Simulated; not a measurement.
# Pu2SO2, PBE: a self-consistent calculation at fixed positions

Program: an electronic-structure code (development build), plane waves with its own PAW datasets. The cell matches entry 2310990 of the Crystallography Open Database, at 1.000 times its volume per atom.

## Input

Lengths are in Å, energies in eV and positions fractional. Keys for the starting density, mixing and convergence are left out.

```yaml
crystal:
  lattice:
    - [1.96318, 3.400325, 0.0]
    - [-1.96318, 3.400325, 0.0]
    - [0.0, 0.0, 6.787893]
  atoms:
    - { symbol: Pu, position: [0.3333, 0.3334, 0.29], spin: 5, spin_axis: [0.60629, 0.39456, 0.69045] }
    - { symbol: Pu, position: [0.6667, 0.6666, 0.71], spin: 5, spin_axis: [-0.21129, -0.28658, 0.93447] }
    - { symbol: S, position: [0.0, 0.0, 0.0] }
    - { symbol: O, position: [0.3333, 0.3334, 0.64] }
    - { symbol: O, position: [0.6667, 0.6666, 0.36] }
kpoints:
  mp_grid: { grid: [5, 5, 3], shift: [0.0, 0.0, 0.0] }
magnetization:
  noncollinear: true
  spin_orbit: false
scf:
  occupations: { method: fermi_dirac }
hamiltonian:
  pseudopotentials: { kind: paw }
  xc: pbe
basis:
  ecutwfc: 420
```

## Result

- Free energy: -32189.1814 eV per cell, -6437.8363 eV per atom (its zero depends on the PAW datasets)
- Energy extrapolated to zero smearing: -32189.0175 eV per cell
- Valence electrons: 50
- k-points at the start of the run: 24
- Spin: spinor wavefunctions
- Total spin moment of the cell: about (2.4, 0.6, 9.7) μB

Electrons near each atom are the smooth valence density's integral over a sphere (radii in Å: Pu 1.40, S 1.32, O 0.95). The spheres may overlap, only waves up to 11 Å⁻¹ are summed, and the values aren't ionic charges. The spin moments are the program's own, under a smooth weight round each atom that overlaps its neighbours', so an atom can show some of a neighbour's spin and they needn't add up to the total.

| Atom | Electrons | Spin moment (x, y, z), μB |
|---|---|---|
| Pu 1 | 13.32 | 1.00, 0.28, 4.11 |
| Pu 2 | 13.32 | 1.00, 0.27, 4.11 |
| S 3 | 5.36 | -0.02, -0.01, -0.07 |
| O 4 | 5.71 | 0.04, 0.01, 0.18 |
| O 5 | 5.71 | 0.04, 0.01, 0.18 |

Long-wave Fourier components of the smooth valence density, as the integral over the cell of the density times exp(-iG·r), in electrons:

| h k l | d, Å | Re | Im |
|---|---|---|---|
| 0 0 1 | 6.788 | -8.72 | 0.00 |
| 0 1 0 | 3.400 | -10.3 | 0.00 |
| 1 1 0 | 3.400 | -10.3 | 0.00 |
| 1 0 0 | 3.400 | -10.3 | 0.00 |
| 0 0 2 | 3.394 | -13.7 | 0.00 |
| 0 1 1 | 3.040 | 0.88 | 0.00 |
| 0 1 -1 | 3.040 | 14.3 | 0.00 |
| 1 1 1 | 3.040 | 14.3 | 0.00 |
| 1 1 -1 | 3.040 | 0.87 | 0.00 |
| 1 0 1 | 3.040 | 0.87 | 0.00 |
| 1 0 -1 | 3.040 | 14.3 | 0.00 |
| 0 1 2 | 2.402 | 4.99 | 0.00 |
| 0 1 -2 | 2.402 | 8.87 | 0.00 |
| 1 1 2 | 2.402 | 8.87 | 0.00 |

This state isn't known to be the ground state. An open f shell has many self-consistent states, and a run often ends in a higher one.
